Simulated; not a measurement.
# O3GaZr, r2SCAN with spin-orbit coupling: a self-consistent calculation at fixed positions

Program: an electronic-structure code (development build), plane waves with its own PAW datasets. The cell is a known structure type with other elements put in, at an estimated volume. It was generated, and needn't be a real material.

## Input

Lengths are in Å, energies in eV and positions fractional. Keys for the starting density, mixing and convergence are left out.

```yaml
crystal:
  lattice:
    - [3.806788, 0.0, 0.0]
    - [0.0, 3.806788, 0.0]
    - [0.0, 0.0, 3.806788]
  atoms:
    - { symbol: O, position: [0.5, 0.0, 0.0] }
    - { symbol: O, position: [0.0, 0.5, 0.0] }
    - { symbol: O, position: [0.0, 0.0, 0.5] }
    - { symbol: Ga, position: [0.5, 0.5, 0.5] }
    - { symbol: Zr, position: [0.0, 0.0, 0.0] }
kpoints:
  mp_grid: { grid: [5, 5, 5], shift: [0.5, 0.5, 0.5] }
magnetization:
  noncollinear: true
  spin_orbit: true
scf:
  occupations: { method: fermi_dirac }
hamiltonian:
  pseudopotentials: { kind: paw_fr }
  xc: r2scan
basis:
  ecutwfc: 500
```

## Result

- Free energy: -9683.8794 eV per cell, -1936.7759 eV per atom (its zero depends on the PAW datasets)
- Energy extrapolated to zero smearing: -9683.8481 eV per cell
- Valence electrons: 43
- k-points at the start of the run: 10
- Spin: spinor wavefunctions, with every site's spin moment under 0.01 μB

Electrons near each atom are the smooth valence density's integral over a sphere (radii in Å: O 0.95, Ga 1.40, Zr 1.40). The spheres may overlap, only waves up to 11 Å⁻¹ are summed, and the values aren't ionic charges.

| Atom | Electrons |
|---|---|
| O 1 | 5.92 |
| O 2 | 5.92 |
| O 3 | 5.92 |
| Ga 4 | 11.39 |
| Zr 5 | 11.95 |

Long-wave Fourier components of the smooth valence density, as its integral over the cell times exp(-iG·r), in electrons:

| h k l | d, Å | Re | Im |
|---|---|---|---|
| 0 0 1 | 3.807 | 2.60 | 0.00 |
| 0 1 0 | 3.807 | 2.60 | 0.00 |
| 1 0 0 | 3.807 | 2.60 | 0.00 |
| 0 1 1 | 2.692 | 9.46 | 0.00 |
| 0 1 -1 | 2.692 | 9.46 | 0.00 |
| 1 0 1 | 2.692 | 9.46 | 0.00 |
| 1 0 -1 | 2.692 | 9.46 | 0.00 |
| 1 1 0 | 2.692 | 9.46 | 0.00 |
| 1 -1 0 | 2.692 | 9.46 | 0.00 |
| 1 1 1 | 2.198 | -14.0 | 0.00 |
| 1 1 -1 | 2.198 | -14.0 | 0.00 |
| 1 -1 1 | 2.198 | -14.0 | 0.00 |
| 1 -1 -1 | 2.198 | -14.0 | 0.00 |
| 0 0 2 | 1.903 | 18.3 | 0.00 |

This state isn't known to be the ground state.
